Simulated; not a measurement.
# Y2S2, r2SCAN: a self-consistent calculation at fixed positions

Program: an electronic-structure code (development build), plane waves with its own PAW datasets. The cell is disordered. It was generated, and needn't be a real material.

## Input

Lengths are in Å, energies in eV and positions fractional. Keys for the starting density, mixing and convergence are left out.

```yaml
crystal:
  lattice:
    - [4.551973, -0.607237, -0.63602]
    - [0.115643, 4.25343, 0.13416]
    - [1.147545, 0.742147, 4.440517]
  atoms:
    - { symbol: "Y", position: [0.784233, 0.609589, 0.375419] }
    - { symbol: "Y", position: [0.340112, 0.776459, 0.879664] }
    - { symbol: S, position: [0.335452, 0.145096, 0.322066] }
    - { symbol: S, position: [0.94673, 0.216007, 0.859236] }
kpoints:
  mp_grid: { grid: [4, 4, 4], shift: [0.5, 0.0, 0.5] }
magnetization:
  spin_polarized: false
scf:
  occupations: { method: fermi_dirac }
  lower_state_search: "off"
hamiltonian:
  pseudopotentials: { kind: paw }
  xc: r2scan
basis:
  ecutwfc: 500
```

## Result

- Free energy: -9536.3685 eV per cell, -2384.0921 eV per atom (its zero depends on the PAW datasets)
- Energy extrapolated to zero smearing: -9536.3135 eV per cell
- Valence electrons: 34
- k-points at the start of the run: 32
- Spin: not polarised

Electrons near each atom are the smooth valence density's integral over a sphere (radii in Å: Y 1.40, S 1.32). The spheres may overlap, only waves up to 11 Å⁻¹ are summed, and the values aren't ionic charges.

| Atom | Electrons |
|---|---|
| Y 1 | 8.89 |
| Y 2 | 8.96 |
| S 3 | 5.41 |
| S 4 | 5.40 |

Long-wave Fourier components of the smooth valence density, as its integral over the cell times exp(-iG·r), in electrons:

| h k l | d, Å | Re | Im |
|---|---|---|---|
| 1 0 0 | 4.578 | -0.61 | -1.30 |
| 0 0 1 | 4.526 | 1.00 | -0.63 |
| 0 1 0 | 4.139 | -0.98 | 4.38 |
| 0 1 1 | 3.431 | 2.40 | 3.43 |
| 1 0 1 | 3.421 | 3.78 | -5.22 |
| 1 -1 0 | 3.289 | -2.04 | -2.78 |
| 1 0 -1 | 3.049 | -4.40 | -5.87 |
| 1 1 0 | 2.890 | -1.35 | -8.98 |
| 0 1 -1 | 2.780 | 3.88 | -1.55 |
| 1 -1 -1 | 2.773 | 2.66 | 12.2 |
| 1 1 1 | 2.719 | 8.25 | 6.64 |
| 1 -1 1 | 2.561 | -11.8 | 1.00 |
| 2 0 0 | 2.289 | -4.30 | 6.82 |
| 0 0 2 | 2.263 | -0.84 | 9.24 |

This state isn't known to be the ground state.
